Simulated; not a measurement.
# PbClSr3, PBE: a self-consistent calculation at fixed positions

Program: an electronic-structure code (development build), plane waves with its own PAW datasets. The cell is a known structure type with other elements put in, at an estimated volume. It was generated, and needn't be a real material.

## Input

Lengths are in Å, energies in eV and positions fractional. Keys for the starting density, mixing and convergence are left out.

```yaml
crystal:
  lattice:
    - [5.330376, 0.0, 0.0]
    - [0.0, 5.330376, 0.0]
    - [0.0, 0.0, 5.330376]
  atoms:
    - { symbol: Pb, position: [0.0, 0.0, 0.0] }
    - { symbol: Cl, position: [0.5, 0.5, 0.5] }
    - { symbol: Sr, position: [0.0, 0.5, 0.5] }
    - { symbol: Sr, position: [0.5, 0.0, 0.5] }
    - { symbol: Sr, position: [0.5, 0.5, 0.0] }
kpoints:
  mp_grid: { grid: [4, 4, 4], shift: [0.5, 0.5, 0.5] }
magnetization:
  spin_polarized: false
scf:
  occupations: { method: fermi_dirac }
  lower_state_search: "off"
hamiltonian:
  pseudopotentials: { kind: paw }
  xc: pbe
basis:
  ecutwfc: 420
```

## Result

- Free energy: -23622.0096 eV per cell, -4724.4019 eV per atom (its zero depends on the PAW datasets)
- Energy extrapolated to zero smearing: -23621.9648 eV per cell
- Valence electrons: 51
- k-points at the start of the run: 4
- Spin: not polarised

Electrons near each atom are the smooth valence density's integral over a sphere (radii in Å: Pb 1.40, Cl 1.28, Sr 1.40). The spheres may overlap, only waves up to 11 Å⁻¹ are summed, and the values aren't ionic charges.

| Atom | Electrons |
|---|---|
| Pb 1 | 12.05 |
| Cl 2 | 6.51 |
| Sr 3 | 8.17 |
| Sr 4 | 8.17 |
| Sr 5 | 8.17 |

Long-wave Fourier components of the smooth valence density, as its integral over the cell times exp(-iG·r), in electrons:

| h k l | d, Å | Re | Im |
|---|---|---|---|
| 0 0 1 | 5.330 | -1.58 | 0.00 |
| 0 1 0 | 5.330 | -1.58 | 0.00 |
| 1 0 0 | 5.330 | -1.58 | 0.00 |
| 0 1 1 | 3.769 | 7.90 | 0.00 |
| 0 1 -1 | 3.769 | 7.90 | 0.00 |
| 1 0 1 | 3.769 | 7.90 | 0.00 |
| 1 0 -1 | 3.769 | 7.90 | 0.00 |
| 1 1 0 | 3.769 | 7.90 | 0.00 |
| 1 -1 0 | 3.769 | 7.90 | 0.00 |
| 1 1 1 | 3.078 | 18.3 | 0.00 |
| 1 1 -1 | 3.078 | 18.3 | 0.00 |
| 1 -1 1 | 3.078 | 18.3 | 0.00 |
| 1 -1 -1 | 3.078 | 18.3 | 0.00 |
| 0 0 2 | 2.665 | 21.3 | 0.00 |

This state isn't known to be the ground state.
